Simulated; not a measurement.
# TbSbBa2O6, r2SCAN: a self-consistent calculation at fixed positions

Program: an electronic-structure code (development build), plane waves with its own PAW datasets. The cell is a known structure type with other elements put in, at an estimated volume. It was generated, and needn't be a real material.

## Input

Lengths are in Å, energies in eV and positions fractional. Keys for the starting density, mixing and convergence are left out.

```yaml
crystal:
  lattice:
    - [0.0, 4.29676081, 4.29676081]
    - [4.29676081, 0.0, 4.29676081]
    - [4.29676081, 4.29676081, 0.0]
  atoms:
    - { symbol: Tb, position: [0.0, 0.0, 0.0], spin: -3.0 }
    - { symbol: Sb, position: [0.5, 0.5, 0.5] }
    - { symbol: Ba, position: [0.25, 0.25, 0.25] }
    - { symbol: Ba, position: [0.75, 0.75, 0.75] }
    - { symbol: O, position: [0.730406123, 0.269593877, 0.269593877] }
    - { symbol: O, position: [0.269593877, 0.730406123, 0.730406123] }
    - { symbol: O, position: [0.269593877, 0.730406123, 0.269593877] }
    - { symbol: O, position: [0.730406123, 0.269593877, 0.730406123] }
    - { symbol: O, position: [0.269593877, 0.269593877, 0.730406123] }
    - { symbol: O, position: [0.730406123, 0.730406123, 0.269593877] }
kpoints:
  mp_grid: { grid: [4, 4, 4], shift: [0.0, 0.0, 0.0] }
magnetization:
  spin_polarized: true
scf:
  occupations: { method: gaussian, width: 0.0177 }
  lower_state_search: "off"
hamiltonian:
  pseudopotentials: { kind: paw }
  xc: r2scan
basis:
  ecutwfc: 500
```

## Result

- Free energy: -31809.9529 eV per cell, -3180.9953 eV per atom (its zero depends on the PAW datasets)
- Valence electrons: 90
- Spin: collinear
- Total spin moment of the cell: about -6.0 μB

Electrons near each atom are the smooth valence density's integral over a sphere (radii in Å: Tb 1.40, Sb 1.40, Ba 1.40, O 0.95). The spheres may overlap, only waves up to 11 Å⁻¹ are summed, and the values aren't ionic charges. The spin moments are the program's own, from other spheres that don't overlap.

| Atom | Electrons | Spin moment, μB |
|---|---|---|
| Tb 1 | 16.78 | -5.89 |
| Sb 2 | 13.98 | 0.00 |
| Ba 3 | 7.33 | 0.00 |
| Ba 4 | 7.33 | 0.00 |
| O 5 | 5.74 | 0.00 |
| O 6 | 5.74 | 0.00 |
| O 7 | 5.74 | 0.00 |
| O 8 | 5.74 | 0.00 |
| O 9 | 5.74 | 0.00 |
| O 10 | 5.74 | 0.00 |

Long-wave Fourier components of the smooth valence density, as its integral over the cell times exp(-iG·r), in electrons:

| h k l | d, Å | Re | Im |
|---|---|---|---|
| 0 0 1 | 4.962 | -0.60 | 0.00 |
| 0 1 0 | 4.962 | -0.60 | 0.00 |
| 1 0 0 | 4.962 | -0.60 | 0.00 |
| 1 1 1 | 4.962 | -0.60 | 0.00 |
| 0 1 1 | 4.297 | 25.1 | 0.00 |
| 1 0 1 | 4.297 | 25.1 | 0.00 |
| 1 1 0 | 4.297 | 25.1 | 0.00 |
| 0 1 -1 | 3.038 | 18.7 | 0.00 |
| 1 0 -1 | 3.038 | 18.7 | 0.00 |
| 1 1 2 | 3.038 | 18.7 | 0.00 |
| 1 2 1 | 3.038 | 18.7 | 0.00 |
| 1 -1 0 | 3.038 | 18.7 | 0.00 |
| 2 1 1 | 3.038 | 18.7 | 0.00 |
| 0 1 2 | 2.591 | 3.44 | 0.00 |

This state isn't known to be the ground state. An open f shell has many self-consistent states, and a run often ends in a higher one.
